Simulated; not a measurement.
# Cl4Li3, r2SCAN: a self-consistent calculation at fixed positions

Program: an electronic-structure code (development build), plane waves with its own PAW datasets. The cell is a known structure type with other elements put in, at an estimated volume. It was generated, and needn't be a real material.

## Input

Lengths are in Å, energies in eV and positions fractional. Keys for the starting density, mixing and convergence are left out.

```yaml
crystal:
  lattice:
    - [0.0, 3.445392, 0.0]
    - [6.537899, -1.722696, 0.0]
    - [2.815512, 0.0, -5.52576]
  atoms:
    - { symbol: Cl, position: [0.107, 0.214, 0.555] }
    - { symbol: Cl, position: [0.893, 0.786, 0.445] }
    - { symbol: Li, position: [0.0, 0.0, 0.0] }
    - { symbol: Cl, position: [0.637, 0.274, 0.031] }
    - { symbol: Cl, position: [0.363, 0.726, 0.969] }
    - { symbol: Li, position: [0.253, 0.506, 0.7] }
    - { symbol: Li, position: [0.747, 0.494, 0.3] }
kpoints:
  mp_grid: { grid: [5, 3, 3], shift: [0.5, 0.5, 0.5] }
magnetization:
  spin_polarized: false
scf:
  occupations: { method: fermi_dirac }
  lower_state_search: "off"
hamiltonian:
  pseudopotentials: { kind: paw }
  xc: r2scan
basis:
  ecutwfc: 500
```

## Result

- Free energy: -4960.5224 eV per cell, -708.6461 eV per atom (its zero depends on the PAW datasets)
- Energy extrapolated to zero smearing: -4960.4187 eV per cell
- Valence electrons: 37
- k-points at the start of the run: 23
- Spin: not polarised

Electrons near each atom are the smooth valence density's integral over a sphere (radii in Å: Cl 1.28, Li 1.40). The spheres may overlap, only waves up to 11 Å⁻¹ are summed, and the values aren't ionic charges.

| Atom | Electrons |
|---|---|
| Cl 1 | 6.18 |
| Cl 2 | 6.18 |
| Li 3 | 2.75 |
| Cl 4 | 6.18 |
| Cl 5 | 6.18 |
| Li 6 | 2.74 |
| Li 7 | 2.74 |

Long-wave Fourier components of the smooth valence density, as its integral over the cell times exp(-iG·r), in electrons:

| h k l | d, Å | Re | Im |
|---|---|---|---|
| 0 1 0 | 5.825 | -1.55 | 0.00 |
| 0 0 1 | 5.526 | 1.36 | 0.00 |
| 0 1 1 | 5.422 | 1.17 | 0.00 |
| 0 1 -1 | 3.325 | -0.76 | 0.00 |
| 1 0 0 | 3.304 | 2.85 | 0.00 |
| 1 -1 0 | 3.304 | 2.85 | 0.00 |
| 0 2 1 | 3.258 | 1.87 | 0.00 |
| 0 1 2 | 3.100 | -2.15 | 0.00 |
| 1 0 1 | 3.012 | -1.85 | 0.00 |
| 1 -1 -1 | 3.012 | -1.85 | 0.00 |
| 0 2 0 | 2.913 | -7.13 | 0.00 |
| 0 0 2 | 2.763 | 9.33 | 0.00 |
| 0 2 2 | 2.711 | -11.6 | 0.00 |
| 1 0 -1 | 2.687 | -11.7 | 0.00 |

This state isn't known to be the ground state.
